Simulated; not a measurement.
# Ba4Bi4Zn2, revPBE: a self-consistent calculation at fixed positions

Program: an electronic-structure code (development build), plane waves with its own PAW datasets. The cell is a crystal's, with a point defect. It was generated, and needn't be a real material.

## Input

Lengths are in Å, energies in eV and positions fractional. Keys for the starting density, mixing and convergence are left out.

```yaml
crystal:
  lattice:
    - [-0.009283, -0.148936, 7.359417]
    - [7.12154, -3.689031, 3.746804]
    - [7.200802, 3.826731, -3.765562]
  atoms:
    - { symbol: Ba, position: [0.282079, 0.106031, 0.678855] }
    - { symbol: Bi, position: [0.668637, 0.976883, 0.331754] }
    - { symbol: Ba, position: [0.211853, 0.660501, 0.051633] }
    - { symbol: Ba, position: [0.761014, 0.338721, 0.922536] }
    - { symbol: Bi, position: [0.281734, 0.825114, 0.392386] }
    - { symbol: Bi, position: [0.715821, 0.17499, 0.574003] }
    - { symbol: Ba, position: [0.171517, 0.429051, 0.820746] }
    - { symbol: Bi, position: [0.834777, 0.565104, 0.21993] }
    - { symbol: Zn, position: [0.260481, 0.494566, 0.517612] }
    - { symbol: Zn, position: [0.748935, 0.476134, 0.495206] }
kpoints:
  mp_grid: { grid: [4, 3, 3], shift: [0.5, 0.5, 0.0] }
magnetization:
  spin_polarized: false
scf:
  occupations: { method: fermi_dirac }
  lower_state_search: "off"
hamiltonian:
  pseudopotentials: { kind: paw }
  xc: revpbe
basis:
  ecutwfc: 420
```

## Result

- Free energy: -80104.1930 eV per cell, -8010.4193 eV per atom (its zero depends on the PAW datasets)
- Energy extrapolated to zero smearing: -80104.1073 eV per cell
- Valence electrons: 124
- k-points at the start of the run: 18
- Spin: not polarised

Electrons near each atom are the smooth valence density's integral over a sphere (radii in Å: Ba 1.40, Bi 1.40, Zn 1.40). The spheres may overlap, only waves up to 11 Å⁻¹ are summed, and the values aren't ionic charges.

| Atom | Electrons |
|---|---|
| Ba 1 | 7.41 |
| Bi 2 | 12.74 |
| Ba 3 | 7.38 |
| Ba 4 | 7.38 |
| Bi 5 | 12.81 |
| Bi 6 | 12.93 |
| Ba 7 | 7.49 |
| Bi 8 | 12.92 |
| Zn 9 | 11.23 |
| Zn 10 | 11.30 |

Long-wave Fourier components of the smooth valence density, as its integral over the cell times exp(-iG·r), in electrons:

| h k l | d, Å | Re | Im |
|---|---|---|---|
| 0 1 1 | 7.160 | 22.2 | 1.58 |
| 0 0 1 | 6.598 | -33.8 | -10.5 |
| 1 0 -1 | 6.548 | -1.65 | -5.76 |
| 1 1 0 | 6.537 | 3.34 | 3.44 |
| 0 1 0 | 6.497 | -18.2 | -3.10 |
| 1 1 -1 | 5.313 | -2.15 | -8.16 |
| 1 0 0 | 5.099 | -1.58 | 8.47 |
| 1 0 -2 | 4.298 | -7.62 | 0.30 |
| 1 2 0 | 4.236 | 8.91 | 7.24 |
| 1 1 1 | 4.177 | -11.0 | 3.28 |
| 1 -1 -1 | 4.131 | 13.8 | -11.0 |
| 0 1 2 | 4.040 | -25.4 | 1.93 |
| 1 -1 -2 | 4.008 | -4.14 | 12.3 |
| 1 2 1 | 4.000 | 4.72 | -8.94 |

This state isn't known to be the ground state.
